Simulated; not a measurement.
# CuO2Ca2Br2, a composed functional: a self-consistent calculation at fixed positions

Program: an electronic-structure code (development build), plane waves with its own PAW datasets. The cell is a known structure type with other elements put in, then strained and with its atoms displaced. It was generated, and needn't be a real material.

## Input

Lengths are in Å, energies in eV and positions fractional. Keys for the starting density, mixing and convergence are left out.

```yaml
crystal:
  lattice:
    - [-0.000706, 4.103953, -0.076833]
    - [3.986298, -0.000706, -0.00878]
    - [2.009802, 2.20043, -7.731015]
  atoms:
    - { symbol: Cu, position: [0.028912, 0.986056, 0.995437] }
    - { symbol: O, position: [0.486682, 0.003638, 0.007473] }
    - { symbol: O, position: [0.004442, 0.532883, 0.994807] }
    - { symbol: Ca, position: [0.349966, 0.363975, 0.214195] }
    - { symbol: Ca, position: [0.600642, 0.589801, 0.790478] }
    - { symbol: Br, position: [0.215139, 0.161168, 0.646738] }
    - { symbol: Br, position: [0.814518, 0.820677, 0.369919] }
kpoints:
  mp_grid: { grid: [5, 5, 3], shift: [0.5, 0.5, 0.0] }
magnetization:
  spin_polarized: false
scf:
  occupations: { method: cold, width: 0.1312 }
  lower_state_search: "off"
hamiltonian:
  pseudopotentials: { kind: paw }
  xc: { exchange: r2scan, correlation: pbe }
basis:
  ecutwfc: 500
```

## Result

- Free energy: -17005.2516 eV per cell, -2429.3217 eV per atom (its zero depends on the PAW datasets)
- Energy extrapolated to zero smearing: -17005.2509 eV per cell
- Valence electrons: 65
- k-points at the start of the run: 38
- Spin: not polarised

Electrons near each atom are the smooth valence density's integral over a sphere (radii in Å: Cu 1.40, O 0.95, Ca 1.40, Br 1.40). The spheres may overlap, only waves up to 11 Å⁻¹ are summed, and the values aren't ionic charges.

| Atom | Electrons |
|---|---|
| Cu 1 | 19.03 |
| O 2 | 5.67 |
| O 3 | 5.70 |
| Ca 4 | 8.35 |
| Ca 5 | 8.36 |
| Br 6 | 6.22 |
| Br 7 | 6.20 |

Long-wave Fourier components of the smooth valence density, as its integral over the cell times exp(-iG·r), in electrons:

| h k l | d, Å | Re | Im |
|---|---|---|---|
| 0 0 1 | 7.684 | 26.0 | 0.79 |
| 1 0 1 | 4.001 | 8.84 | -4.95 |
| 1 0 0 | 3.926 | 8.92 | -5.22 |
| 0 1 1 | 3.863 | 8.07 | 0.95 |
| 0 1 0 | 3.854 | 9.91 | 1.10 |
| 0 0 2 | 3.842 | 13.0 | 1.25 |
| 1 0 2 | 3.263 | 11.8 | 0.16 |
| 0 1 2 | 3.153 | 12.9 | 3.03 |
| 1 0 -1 | 3.144 | 14.5 | -2.70 |
| 0 1 -1 | 3.139 | 13.8 | 2.26 |
| 1 -1 0 | 2.859 | 20.7 | -5.71 |
| 1 1 1 | 2.858 | 20.8 | 2.42 |
| 1 1 2 | 2.705 | 6.51 | 1.85 |
| 1 -1 1 | 2.700 | 6.01 | -4.00 |

This state isn't known to be the ground state.
